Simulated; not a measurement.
# Si4S4Hf4, r2SCAN: a self-consistent calculation at fixed positions

Program: an electronic-structure code (development build), plane waves with its own PAW datasets. The cell is a slab in vacuum. It was generated, and needn't be a real material.

## Input

Lengths are in Å, energies in eV and positions fractional. Keys for the starting density, mixing and convergence are left out.

```yaml
crystal:
  lattice:
    - [5.044822, 0.0, 0.0]
    - [-0.024238, -8.119892, 0.0]
    - [0.0, 0.0, 13.39639]
  atoms:
    - { symbol: Si, position: [0.624464, 0.998793, 0.137507] }
    - { symbol: Si, position: [0.117562, 0.007866, 0.326199] }
    - { symbol: Si, position: [0.124135, 0.997121, 0.138522] }
    - { symbol: Si, position: [0.625931, 0.999744, 0.324865] }
    - { symbol: S, position: [0.871268, 0.614958, 0.050154] }
    - { symbol: S, position: [0.364562, 0.61303, 0.233047] }
    - { symbol: S, position: [0.370343, 0.387943, 0.049246] }
    - { symbol: S, position: [0.878139, 0.390939, 0.233156] }
    - { symbol: Hf, position: [0.881522, 0.264982, 0.041184] }
    - { symbol: Hf, position: [0.377541, 0.273719, 0.237286] }
    - { symbol: Hf, position: [0.370478, 0.734128, 0.045907] }
    - { symbol: Hf, position: [0.875921, 0.739661, 0.234166] }
kpoints:
  mp_grid: { grid: [4, 3, 1], shift: [0.5, 0.0, 0.0] }
magnetization:
  spin_polarized: false
scf:
  occupations: { method: fermi_dirac, width: 0.0266 }
  lower_state_search: "off"
hamiltonian:
  pseudopotentials: { kind: paw }
  xc: r2scan
basis:
  ecutwfc: 500
```

## Result

- Free energy: -69117.0281 eV per cell, -5759.7523 eV per atom (its zero depends on the PAW datasets)
- Energy extrapolated to zero smearing: -69117.0272 eV per cell
- Valence electrons: 144
- k-points at the start of the run: 6
- Spin: not polarised

Electrons near each atom are the smooth valence density's integral over a sphere (radii in Å: Si 1.40, S 1.32, Hf 1.40). The spheres may overlap, only waves up to 11 Å⁻¹ are summed, and the values aren't ionic charges.

| Atom | Electrons |
|---|---|
| Si 1 | 3.50 |
| Si 2 | 3.28 |
| Si 3 | 3.51 |
| Si 4 | 3.28 |
| S 5 | 5.39 |
| S 6 | 5.39 |
| S 7 | 5.38 |
| S 8 | 5.37 |
| Hf 9 | 23.69 |
| Hf 10 | 23.82 |
| Hf 11 | 23.75 |
| Hf 12 | 23.89 |

Long-wave Fourier components of the smooth valence density, as the integral over the cell of the density times exp(-iG·r), in electrons:

| h k l | d, Å | Re | Im |
|---|---|---|---|
| 0 0 1 | 13.396 | 66.8 | -91.7 |
| 0 1 0 | 8.120 | -12.5 | 0.34 |
| 0 1 1 | 6.944 | -11.0 | 6.45 |
| 0 1 -1 | 6.944 | -12.8 | -5.46 |
| 0 0 2 | 6.698 | -12.6 | -42.5 |
| 0 1 2 | 5.167 | 0.55 | 6.96 |
| 0 1 -2 | 5.167 | -3.94 | -8.41 |
| 1 0 0 | 5.045 | 1.33 | -1.10 |
| 1 0 1 | 4.721 | 0.66 | -0.74 |
| 1 0 -1 | 4.721 | 2.12 | -0.60 |
| 0 0 3 | 4.465 | 20.3 | 9.12 |
| 1 -1 0 | 4.291 | 1.28 | 1.37 |
| 1 1 0 | 4.279 | 0.92 | 1.93 |
| 1 -1 1 | 4.086 | -38.3 | 3.10 |

This state isn't known to be the ground state.
